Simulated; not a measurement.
# C2Sn5As2, PBE: a self-consistent calculation at fixed positions

Program: an electronic-structure code (development build), plane waves with its own PAW datasets. The cell is a crystal's, with a point defect. It was generated, and needn't be a real material.

## Input

Lengths are in Å, energies in eV and positions fractional. Keys for the starting density, mixing and convergence are left out.

```yaml
crystal:
  lattice:
    - [3.592628, 0.005953, -0.013572]
    - [1.786665, -5.716502, -0.005752]
    - [0.033406, 0.00157, -8.832011]
  atoms:
    - { symbol: C, position: [0.50446, 0.999689, 0.981373] }
    - { symbol: C, position: [0.497414, 0.997639, 0.503752] }
    - { symbol: Sn, position: [0.123064, 0.733877, 0.953141] }
    - { symbol: Sn, position: [0.893066, 0.273901, 0.446922] }
    - { symbol: Sn, position: [0.900835, 0.274797, 0.058716] }
    - { symbol: Sn, position: [0.134456, 0.741397, 0.55973] }
    - { symbol: As, position: [0.754801, 0.465852, 0.746301] }
    - { symbol: As, position: [0.266028, 0.508805, 0.262357] }
    - { symbol: Sn, position: [0.558483, 0.902714, 0.264831] }
kpoints:
  mp_grid: { grid: [5, 3, 2], shift: [0.0, 0.0, 0.5] }
magnetization:
  spin_polarized: false
scf:
  occupations: { method: fermi_dirac }
  lower_state_search: "off"
hamiltonian:
  pseudopotentials: { kind: paw }
  xc: pbe
basis:
  ecutwfc: 420
```

## Result

- Free energy: -40327.4203 eV per cell, -4480.8245 eV per atom (its zero depends on the PAW datasets)
- Energy extrapolated to zero smearing: -40327.3615 eV per cell
- Valence electrons: 108
- k-points at the start of the run: 15
- Spin: not polarised

Electrons near each atom are the smooth valence density's integral over a sphere (radii in Å: C 1.06, Sn 1.40, As 1.40). The spheres may overlap, only waves up to 11 Å⁻¹ are summed, and the values aren't ionic charges.

| Atom | Electrons |
|---|---|
| C 1 | 3.45 |
| C 2 | 3.61 |
| Sn 3 | 12.22 |
| Sn 4 | 12.28 |
| Sn 5 | 12.21 |
| Sn 6 | 12.25 |
| As 7 | 13.90 |
| As 8 | 14.16 |
| Sn 9 | 12.34 |

Long-wave Fourier components of the smooth valence density, as its integral over the cell times exp(-iG·r), in electrons:

| h k l | d, Å | Re | Im |
|---|---|---|---|
| 0 0 1 | 8.832 | -2.47 | -12.7 |
| 0 1 0 | 5.720 | -15.0 | 4.85 |
| 0 1 -1 | 4.801 | 4.78 | 7.35 |
| 0 1 1 | 4.800 | -5.08 | -7.79 |
| 0 0 2 | 4.416 | 4.02 | 1.94 |
| 0 1 -2 | 3.496 | 16.8 | -3.51 |
| 0 1 2 | 3.495 | 15.8 | -2.29 |
| 1 0 0 | 3.431 | 12.1 | 1.18 |
| 1 1 0 | 3.424 | 10.0 | -4.61 |
| 1 0 1 | 3.206 | -8.56 | 8.27 |
| 1 1 1 | 3.200 | 8.81 | 9.58 |
| 1 0 -1 | 3.190 | 11.7 | -7.76 |
| 1 1 -1 | 3.185 | -9.50 | -8.61 |
| 0 0 3 | 2.944 | 5.93 | 7.93 |

This state isn't known to be the ground state.
